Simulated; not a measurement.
# LuSi2Cr2C, r2SCAN +U: a self-consistent calculation at fixed positions

Program: an electronic-structure code (development build), plane waves with its own PAW datasets. The cell is a known structure type with other elements put in, then strained and with its atoms displaced. It was generated, and needn't be a real material.

## Input

Lengths are in Å, energies in eV and positions fractional. Keys for the starting density, mixing and convergence are left out.

```yaml
crystal:
  lattice:
    - [3.96047, 0.019993, 0.045005]
    - [0.019993, 4.021127, 0.083543]
    - [0.059278, 0.110038, 5.093568]
  atoms:
    - { symbol: Lu, position: [0.992666, 0.003941, 0.986526] }
    - { symbol: Si, position: [0.536041, 0.501461, 0.190558] }
    - { symbol: Si, position: [0.536649, 0.461022, 0.782451] }
    - { symbol: Cr, position: [0.982296, 0.48735, 0.505886] }
    - { symbol: Cr, position: [0.468611, 0.9975, 0.497392] }
    - { symbol: C, position: [0.015034, 0.953271, 0.492717] }
kpoints:
  mp_grid: { grid: [5, 5, 4], shift: [0.5, 0.5, 0.0] }
magnetization:
  spin_polarized: true
  magnetic_field: -16.1
scf:
  occupations: { method: fermi_dirac }
hamiltonian:
  pseudopotentials: { kind: paw }
  xc: r2scan
  hubbard:
    projectors: all-electron-ortho-atomic
    sites: [{ species: Cr, l: d, u_eff: 1.84 }]
basis:
  ecutwfc: 500
```

## Result

- Free energy: -23036.7457 eV per cell, -3839.4576 eV per atom (its zero depends on the PAW datasets)
- Energy extrapolated to zero smearing: -23036.7077 eV per cell
- Valence electrons: 65
- k-points at the start of the run: 51
- Spin: collinear
- Total spin moment of the cell: about -4.6 μB

Electrons near each atom are the smooth valence density's integral over a sphere (radii in Å: Lu 1.40, Si 1.40, Cr 1.40, C 1.06). The spheres may overlap, only waves up to 11 Å⁻¹ are summed, and the values aren't ionic charges. The spin moments are the program's own, from other spheres that don't overlap.

| Atom | Electrons | Spin moment, μB |
|---|---|---|
| Lu 1 | 22.96 | -0.01 |
| Si 2 | 3.87 | 0.08 |
| Si 3 | 4.06 | 0.09 |
| Cr 4 | 14.10 | -2.04 |
| Cr 5 | 14.09 | -1.97 |
| C 6 | 4.06 | 0.32 |

Long-wave Fourier components of the smooth valence density, as its integral over the cell times exp(-iG·r), in electrons:

| h k l | d, Å | Re | Im |
|---|---|---|---|
| 0 0 1 | 5.089 | -4.44 | 2.05 |
| 0 1 0 | 4.018 | 18.7 | -0.83 |
| 1 0 0 | 3.959 | 18.9 | 0.63 |
| 0 1 1 | 3.220 | 15.0 | 0.20 |
| 1 0 1 | 3.160 | 14.0 | 3.91 |
| 1 0 -1 | 3.091 | 14.3 | 0.22 |
| 0 1 -1 | 3.091 | 13.9 | -1.43 |
| 1 1 0 | 2.833 | 2.88 | -3.10 |
| 1 -1 0 | 2.807 | 2.30 | -2.32 |
| 0 0 2 | 2.545 | 32.7 | 2.23 |
| 1 1 1 | 2.526 | 29.9 | 4.35 |
| 1 -1 -1 | 2.472 | 29.7 | 2.48 |
| 1 -1 1 | 2.444 | 29.4 | 4.46 |
| 1 1 -1 | 2.429 | 29.1 | 2.08 |

This state isn't known to be the ground state.
